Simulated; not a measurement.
# O4CaGeLi2, a composed functional: a self-consistent calculation at fixed positions

Program: an electronic-structure code (development build), plane waves with its own PAW datasets. The cell is strained, with displaced atoms. It was generated, and needn't be a real material.

## Input

Lengths are in Å, energies in eV and positions fractional. Keys for the starting density, mixing and convergence are left out.

```yaml
crystal:
  lattice:
    - [-2.553101, 2.616031, 3.29283]
    - [2.697603, -2.685242, 3.459426]
    - [2.521382, 2.653523, -3.346782]
  atoms:
    - { symbol: O, position: [0.323788, 0.32341, 0.37337] }
    - { symbol: O, position: [0.630451, 0.038454, 0.978782] }
    - { symbol: O, position: [0.952718, 0.968609, 0.593473] }
    - { symbol: O, position: [0.073829, 0.649112, 0.004962] }
    - { symbol: Ca, position: [0.491275, 0.504216, 0.012005] }
    - { symbol: Ge, position: [0.004713, 0.992937, 0.988784] }
    - { symbol: Li, position: [0.744489, 0.240523, 0.476134] }
    - { symbol: Li, position: [0.279677, 0.75316, 0.541237] }
kpoints:
  mp_grid: { grid: [3, 3, 3], shift: [0, 0, 0] }
magnetization:
  spin_polarized: false
scf:
  occupations: { method: fermi_dirac }
hamiltonian:
  pseudopotentials: { kind: paw }
  xc:
    exchange: pbe
    correlation: pbe
    exx: [{ coeff: 0.351, omega: 0.813 }, { coeff: 0.037 }]
basis:
  ecutwfc: 420
```

## Result

The hybrid ran on the mesh above. Its free energy and density were then corrected to a 5×4×5 mesh, by adding the change that a PBE run showed between the two meshes.

- Free energy: -8798.6348 eV per cell, -1099.8294 eV per atom (its zero depends on the PAW datasets)
- Valence electrons: 54
- k-points at the start of the run: 14
- Spin: not polarised

Electrons near each atom are the smooth valence density's integral over a sphere (radii in Å: O 0.95, Ca 1.40, Ge 1.40, Li 1.40). The spheres may overlap, only waves up to 11 Å⁻¹ are summed, and the values aren't ionic charges.

| Atom | Electrons |
|---|---|
| O 1 | 5.83 |
| O 2 | 5.75 |
| O 3 | 5.74 |
| O 4 | 5.71 |
| Ca 5 | 8.45 |
| Ge 6 | 14.60 |
| Li 7 | 3.49 |
| Li 8 | 3.72 |

Long-wave Fourier components of the smooth valence density, as the integral over the cell of the density times exp(-iG·r), in electrons:

| h k l | d, Å | Re | Im |
|---|---|---|---|
| 0 1 0 | 4.214 | 9.09 | -0.04 |
| 0 1 -1 | 4.193 | 7.66 | -0.45 |
| 1 0 0 | 4.112 | 7.31 | -2.38 |
| 1 0 -1 | 4.043 | 6.98 | -2.33 |
| 1 -1 0 | 3.728 | 14.2 | 1.15 |
| 0 0 1 | 3.685 | 15.2 | 0.18 |
| 1 1 -1 | 3.373 | 6.29 | 0.27 |
| 1 -1 1 | 2.634 | 3.03 | -1.52 |
| 1 -1 -1 | 2.608 | 4.24 | 0.45 |
| 0 2 -1 | 2.559 | 16.4 | -13.1 |
| 1 1 0 | 2.509 | 15.2 | 12.6 |
| 1 1 -2 | 2.469 | 17.4 | 13.8 |
| 2 0 -1 | 2.447 | 15.9 | -14.9 |
| 1 -2 1 | 2.256 | 0.85 | 5.02 |

This state isn't known to be the ground state.
